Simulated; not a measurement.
# Cr2S3Li2, r2SCAN: a self-consistent calculation at fixed positions

Program: an electronic-structure code (development build), plane waves with its own PAW datasets. The cell is a crystal's, with a point defect. It was generated, and needn't be a real material.

## Input

Lengths are in Å, energies in eV and positions fractional. Keys for the starting density, mixing and convergence are left out.

```yaml
crystal:
  lattice:
    - [5.267509, 3.064817, -0.007963]
    - [-1.746105, 3.047962, 0.002684]
    - [-0.009274, 4.5e-05, 6.072599]
  atoms:
    - { symbol: Cr, position: [0.997789, 0.015082, 0.978725] }
    - { symbol: Cr, position: [0.511907, 0.545998, 0.008717] }
    - { symbol: S, position: [0.169316, 0.458924, 0.216757] }
    - { symbol: S, position: [0.67901, 0.964115, 0.240372] }
    - { symbol: S, position: [0.322753, 0.016624, 0.791109] }
    - { symbol: Li, position: [0.001227, 0.959561, 0.497674] }
    - { symbol: Li, position: [0.492584, 0.517957, 0.496365] }
kpoints:
  mp_grid: { grid: [3, 5, 3], shift: [0.0, 0.0, 0.0] }
magnetization:
  spin_polarized: false
scf:
  occupations: { method: gaussian, width: 0.0194 }
  lower_state_search: "off"
hamiltonian:
  pseudopotentials: { kind: paw }
  xc: r2scan
basis:
  ecutwfc: 500
```

## Result

- Free energy: -9894.8278 eV per cell, -1413.5468 eV per atom (its zero depends on the PAW datasets)
- Energy extrapolated to zero smearing: -9894.8271 eV per cell
- Valence electrons: 52
- k-points at the start of the run: 23
- Spin: not polarised

Electrons near each atom are the smooth valence density's integral over a sphere (radii in Å: Cr 1.40, S 1.32, Li 1.40). The spheres may overlap, only waves up to 11 Å⁻¹ are summed, and the values aren't ionic charges.

| Atom | Electrons |
|---|---|
| Cr 1 | 13.12 |
| Cr 2 | 13.20 |
| S 3 | 5.36 |
| S 4 | 5.41 |
| S 5 | 5.44 |
| Li 6 | 2.59 |
| Li 7 | 2.62 |

Long-wave Fourier components of the smooth valence density, as its integral over the cell times exp(-iG·r), in electrons:

| h k l | d, Å | Re | Im |
|---|---|---|---|
| 1 0 0 | 6.094 | -1.88 | -3.33 |
| 0 0 1 | 6.073 | 22.4 | -4.16 |
| 1 0 -1 | 4.307 | -3.89 | -0.48 |
| 1 0 1 | 4.296 | 3.55 | -0.08 |
| 0 1 0 | 3.513 | 3.62 | 2.22 |
| 1 1 0 | 3.052 | 16.8 | -2.11 |
| 2 0 0 | 3.047 | 17.6 | -3.30 |
| 0 1 1 | 3.043 | 1.13 | 5.20 |
| 0 1 -1 | 3.038 | 0.05 | -3.27 |
| 0 0 2 | 3.036 | 14.4 | 1.51 |
| 1 -1 0 | 3.034 | 19.9 | 5.57 |
| 1 1 1 | 2.727 | 17.6 | -1.95 |
| 1 1 -1 | 2.727 | 7.66 | -6.58 |
| 2 0 -1 | 2.726 | 18.4 | -2.92 |

This state isn't known to be the ground state.
